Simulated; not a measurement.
# Ba2F2Zn2Sb2, PBE: a self-consistent calculation at fixed positions

Program: an electronic-structure code (development build), plane waves with its own PAW datasets. The cell is strained, with displaced atoms. It was generated, and needn't be a real material.

## Input

Lengths are in Å, energies in eV and positions fractional. Keys for the starting density, mixing and convergence are left out.

```yaml
crystal:
  lattice:
    - [4.51125, -0.014215, 0.003947]
    - [-0.014215, 4.495223, -0.023513]
    - [0.008696, -0.051805, 9.835229]
  atoms:
    - { symbol: Ba, position: [0.730314, 0.774665, 0.32901] }
    - { symbol: Ba, position: [0.22057, 0.258049, 0.644325] }
    - { symbol: F, position: [0.295291, 0.721062, 0.521483] }
    - { symbol: F, position: [0.720072, 0.23243, 0.504379] }
    - { symbol: Zn, position: [0.304454, 0.795939, 0.984328] }
    - { symbol: Zn, position: [0.762265, 0.239844, 0.040091] }
    - { symbol: Sb, position: [0.339473, 0.295674, 0.171204] }
    - { symbol: Sb, position: [0.694487, 0.759737, 0.842124] }
kpoints:
  mp_grid: { grid: [4, 4, 2], shift: [0.5, 0.5, 0.5] }
magnetization:
  spin_polarized: false
scf:
  occupations: { method: fermi_dirac }
  lower_state_search: "off"
hamiltonian:
  pseudopotentials: { kind: paw }
  xc: pbe
basis:
  ecutwfc: 420
```

## Result

- Free energy: -33129.7658 eV per cell, -4141.2207 eV per atom (its zero depends on the PAW datasets)
- Energy extrapolated to zero smearing: -33129.7650 eV per cell
- Valence electrons: 88
- k-points at the start of the run: 16
- Spin: not polarised

Electrons near each atom are the smooth valence density's integral over a sphere (radii in Å: Ba 1.40, F 0.96, Zn 1.40, Sb 1.40). The spheres may overlap, only waves up to 11 Å⁻¹ are summed, and the values aren't ionic charges.

| Atom | Electrons |
|---|---|
| Ba 1 | 7.36 |
| Ba 2 | 7.35 |
| F 3 | 6.69 |
| F 4 | 6.69 |
| Zn 5 | 11.34 |
| Zn 6 | 11.28 |
| Sb 7 | 13.34 |
| Sb 8 | 13.29 |

Long-wave Fourier components of the smooth valence density, as its integral over the cell times exp(-iG·r), in electrons:

| h k l | d, Å | Re | Im |
|---|---|---|---|
| 0 0 1 | 9.835 | 13.8 | -2.00 |
| 0 0 2 | 4.917 | 15.3 | -4.92 |
| 1 0 0 | 4.511 | -15.5 | 1.84 |
| 0 1 0 | 4.495 | 1.06 | -0.11 |
| 0 1 -1 | 4.104 | 16.2 | -0.59 |
| 1 0 1 | 4.103 | -9.09 | 4.71 |
| 1 0 -1 | 4.098 | -0.43 | -0.59 |
| 0 1 1 | 4.072 | -11.4 | 4.19 |
| 0 1 -2 | 3.335 | 32.2 | -3.66 |
| 1 0 2 | 3.327 | -18.4 | -0.79 |
| 1 0 -2 | 3.321 | 16.9 | -0.21 |
| 0 1 2 | 3.300 | -24.9 | 4.34 |
| 0 0 3 | 3.278 | -7.62 | 3.72 |
| 1 -1 0 | 3.194 | -3.09 | 6.96 |

This state isn't known to be the ground state.
